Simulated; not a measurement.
# Cl6Cs2Mn, a composed functional: a self-consistent calculation at fixed positions

Program: an electronic-structure code (development build), plane waves with its own PAW datasets. The cell is a slab in vacuum. It was generated, and needn't be a real material.

## Input

Lengths are in Å, energies in eV and positions fractional. Keys for the starting density, mixing and convergence are left out.

```yaml
crystal:
  lattice:
    - [6.909805, 0.0, 0.0]
    - [3.433042, 6.261316, 0.0]
    - [0.0, 0.0, 16.411849]
  atoms:
    - { symbol: Cl, position: [0.996533, 0.491069, 0.252618] }
    - { symbol: Cl, position: [0.464158, 0.998025, 0.252505] }
    - { symbol: Cl, position: [0.324049, 0.864705, 0.095791] }
    - { symbol: Cl, position: [0.83931, 0.322206, 0.091598] }
    - { symbol: Cl, position: [0.312216, 0.352224, 0.086151] }
    - { symbol: Cl, position: [0.016344, 0.975365, 0.248555] }
    - { symbol: Cs, position: [0.488006, 0.514459, 0.24963] }
    - { symbol: Cs, position: [0.817536, 0.840239, 0.086311] }
    - { symbol: Mn, position: [0.140609, 0.183727, 0.171955] }
kpoints:
  mp_grid: { grid: [3, 3, 1], shift: [0.0, 0.0, 0.0] }
magnetization:
  spin_polarized: false
scf:
  occupations: { method: fermi_dirac }
  lower_state_search: "off"
hamiltonian:
  pseudopotentials: { kind: paw }
  xc: { exchange: { pbe: 0.57, rpbe: 0.43 }, correlation: pbesol }
basis:
  ecutwfc: 420
```

## Result

- Free energy: -21790.9862 eV per cell, -2421.2207 eV per atom (its zero depends on the PAW datasets)
- Energy extrapolated to zero smearing: -21790.7839 eV per cell
- Valence electrons: 75
- k-points at the start of the run: 5
- Spin: not polarised

Electrons near each atom are the smooth valence density's integral over a sphere (radii in Å: Cl 1.28, Cs 1.40, Mn 1.40). The spheres may overlap, only waves up to 11 Å⁻¹ are summed, and the values aren't ionic charges.

| Atom | Electrons |
|---|---|
| Cl 1 | 6.17 |
| Cl 2 | 6.17 |
| Cl 3 | 6.19 |
| Cl 4 | 6.20 |
| Cl 5 | 6.15 |
| Cl 6 | 6.17 |
| Cs 7 | 6.71 |
| Cs 8 | 6.70 |
| Mn 9 | 14.40 |

Long-wave Fourier components of the smooth valence density, as its integral over the cell times exp(-iG·r), in electrons:

| h k l | d, Å | Re | Im |
|---|---|---|---|
| 0 0 1 | 16.412 | 31.5 | -57.7 |
| 0 0 2 | 8.206 | -23.2 | -35.6 |
| 0 1 0 | 6.261 | 6.13 | -11.1 |
| 1 0 0 | 6.059 | 8.90 | -12.6 |
| 1 1 0 | 6.041 | -6.52 | -13.5 |
| 0 1 1 | 5.850 | -5.93 | -10.8 |
| 0 1 -1 | 5.850 | 12.9 | -0.91 |
| 1 0 1 | 5.684 | -6.61 | -12.1 |
| 1 0 -1 | 5.684 | 15.9 | 2.68 |
| 1 1 1 | 5.669 | -16.0 | -0.29 |
| 1 1 -1 | 5.669 | 8.72 | -10.2 |
| 0 0 3 | 5.471 | -15.5 | 1.51 |
| 0 1 2 | 4.978 | -12.1 | -0.35 |
| 0 1 -2 | 4.978 | 7.45 | 10.3 |

This state isn't known to be the ground state.
